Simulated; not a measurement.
# Ba3TiO, RPBE +U with spin-orbit coupling: a self-consistent calculation at fixed positions

Program: an electronic-structure code (development build), plane waves with its own PAW datasets. The cell is a known structure type with other elements put in, at an estimated volume. It was generated, and needn't be a real material.

## Input

Lengths are in Å, energies in eV and positions fractional. Keys for the starting density, mixing and convergence are left out.

```yaml
crystal:
  lattice:
    - [5.333629, 0.0, 0.0]
    - [0.0, 5.333629, 0.0]
    - [0.0, 0.0, 5.333629]
  atoms:
    - { symbol: Ba, position: [0.5, 0.0, 0.0] }
    - { symbol: Ba, position: [0.0, 0.5, 0.0] }
    - { symbol: Ba, position: [0.0, 0.0, 0.5] }
    - { symbol: Ti, position: [0.5, 0.5, 0.5], spin: 1, spin_axis: [0.0, 0.0, 1.0] }
    - { symbol: O, position: [0.0, 0.0, 0.0] }
kpoints:
  mp_grid: { grid: [4, 4, 4], shift: [0.5, 0.5, 0.5] }
magnetization:
  noncollinear: true
  spin_orbit: true
scf:
  occupations: { method: fermi_dirac }
hamiltonian:
  pseudopotentials: { kind: paw_fr }
  xc: rpbe
  hubbard:
    projectors: all-electron-ortho-atomic
    sites: [{ species: Ti, l: d, u_eff: 5.28 }]
basis:
  ecutwfc: 420
```

## Result

- Free energy: -20963.5206 eV per cell, -4192.7041 eV per atom (its zero depends on the PAW datasets)
- Energy extrapolated to zero smearing: -20963.4633 eV per cell
- Valence electrons: 48
- k-points at the start of the run: 6
- Spin: spinor wavefunctions
- Total spin moment of the cell: about (0.0, 0.0, 3.8) μB

Electrons near each atom are the smooth valence density's integral over a sphere (radii in Å: Ba 1.40, Ti 1.40, O 0.95). The spheres may overlap, only waves up to 11 Å⁻¹ are summed, and the values aren't ionic charges. The spin moments are the program's own, under a smooth weight round each atom that overlaps its neighbours', so an atom can show some of a neighbour's spin and they needn't add up to the total.

| Atom | Electrons | Spin moment (x, y, z), μB |
|---|---|---|
| Ba 1 | 7.45 | 0.00, 0.00, 0.06 |
| Ba 2 | 7.45 | 0.00, 0.00, 0.06 |
| Ba 3 | 7.45 | 0.00, 0.00, 0.06 |
| Ti 4 | 10.64 | 0.00, 0.00, 1.89 |
| O 5 | 5.64 | 0.00, 0.00, 0.01 |

Eigenvalues of the Hubbard occupation matrices (spin and orbital together):

- Ti 4 3d: 0.01 0.01 0.01 0.02 0.02 0.03 0.03 0.91 0.92 0.92

Long-wave Fourier components of the smooth valence density, as its integral over the cell times exp(-iG·r), in electrons:

| h k l | d, Å | Re | Im |
|---|---|---|---|
| 0 0 1 | 5.334 | 2.30 | 0.00 |
| 0 1 0 | 5.334 | 2.30 | 0.00 |
| 1 0 0 | 5.334 | 2.30 | 0.00 |
| 0 1 1 | 3.771 | 8.85 | 0.00 |
| 0 1 -1 | 3.771 | 8.85 | 0.00 |
| 1 0 1 | 3.771 | 8.85 | 0.00 |
| 1 0 -1 | 3.771 | 8.85 | 0.00 |
| 1 1 0 | 3.771 | 8.85 | 0.00 |
| 1 -1 0 | 3.771 | 8.85 | 0.00 |
| 1 1 1 | 3.079 | -13.5 | 0.00 |
| 1 1 -1 | 3.079 | -13.5 | 0.00 |
| 1 -1 1 | 3.079 | -13.5 | 0.00 |
| 1 -1 -1 | 3.079 | -13.5 | 0.00 |
| 0 0 2 | 2.667 | 19.0 | 0.00 |

This state isn't known to be the ground state.
